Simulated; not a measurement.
# Ca4Cd2Sb, PBE: a self-consistent calculation at fixed positions

Program: an electronic-structure code (development build), plane waves with its own PAW datasets. The cell is a crystal's, with a point defect. It was generated, and needn't be a real material.

## Input

Lengths are in Å, energies in eV and positions fractional. Keys for the starting density, mixing and convergence are left out.

```yaml
crystal:
  lattice:
    - [4.737898, 4.049711, 0.008699]
    - [4.720384, -4.029119, 0.00103]
    - [-0.006045, -0.005602, -5.85335]
  atoms:
    - { symbol: Ca, position: [0.659099, 0.961959, 0.735496] }
    - { symbol: Ca, position: [0.325642, 0.019779, 0.243716] }
    - { symbol: Ca, position: [0.957651, 0.662919, 0.244718] }
    - { symbol: Ca, position: [0.028334, 0.336039, 0.756012] }
    - { symbol: Cd, position: [0.515409, 0.503105, 0.002747] }
    - { symbol: Cd, position: [0.504106, 0.494276, 0.460594] }
    - { symbol: Sb, position: [0.803604, 0.225893, 0.288429] }
kpoints:
  mp_grid: { grid: [3, 3, 3], shift: [0.5, 0.5, 0.5] }
magnetization:
  spin_polarized: false
scf:
  occupations: { method: fermi_dirac, width: 0.0108 }
  lower_state_search: "off"
hamiltonian:
  pseudopotentials: { kind: paw }
  xc: pbe
basis:
  ecutwfc: 420
```

## Result

- Free energy: -30262.0799 eV per cell, -4323.1543 eV per atom (its zero depends on the PAW datasets)
- Energy extrapolated to zero smearing: -30262.0774 eV per cell
- Valence electrons: 95
- k-points at the start of the run: 14
- Spin: not polarised

Electrons near each atom are the smooth valence density's integral over a sphere (radii in Å: Ca 1.40, Cd 1.40, Sb 1.40). The spheres may overlap, only waves up to 11 Å⁻¹ are summed, and the values aren't ionic charges.

| Atom | Electrons |
|---|---|
| Ca 1 | 8.37 |
| Ca 2 | 8.38 |
| Ca 3 | 8.42 |
| Ca 4 | 8.38 |
| Cd 5 | 18.78 |
| Cd 6 | 18.88 |
| Sb 7 | 13.31 |

Long-wave Fourier components of the smooth valence density, as its integral over the cell times exp(-iG·r), in electrons:

| h k l | d, Å | Re | Im |
|---|---|---|---|
| 1 0 0 | 6.156 | -23.7 | 14.8 |
| 0 1 0 | 6.130 | -26.3 | -12.2 |
| 0 0 1 | 5.853 | -2.38 | -17.1 |
| 1 1 0 | 4.729 | 25.1 | -5.49 |
| 1 0 -1 | 4.248 | -2.06 | -2.31 |
| 1 0 1 | 4.236 | 0.84 | -2.00 |
| 0 1 1 | 4.234 | -3.02 | 5.80 |
| 0 1 -1 | 4.233 | -0.05 | 0.90 |
| 1 -1 0 | 4.039 | 13.1 | 2.92 |
| 1 1 -1 | 3.682 | 0.21 | 12.2 |
| 1 1 1 | 3.675 | -4.45 | -16.4 |
| 1 -1 -1 | 3.328 | 20.8 | -6.31 |
| 1 -1 1 | 3.322 | -15.8 | 2.06 |
| 2 0 0 | 3.078 | 24.4 | 2.76 |

This state isn't known to be the ground state.
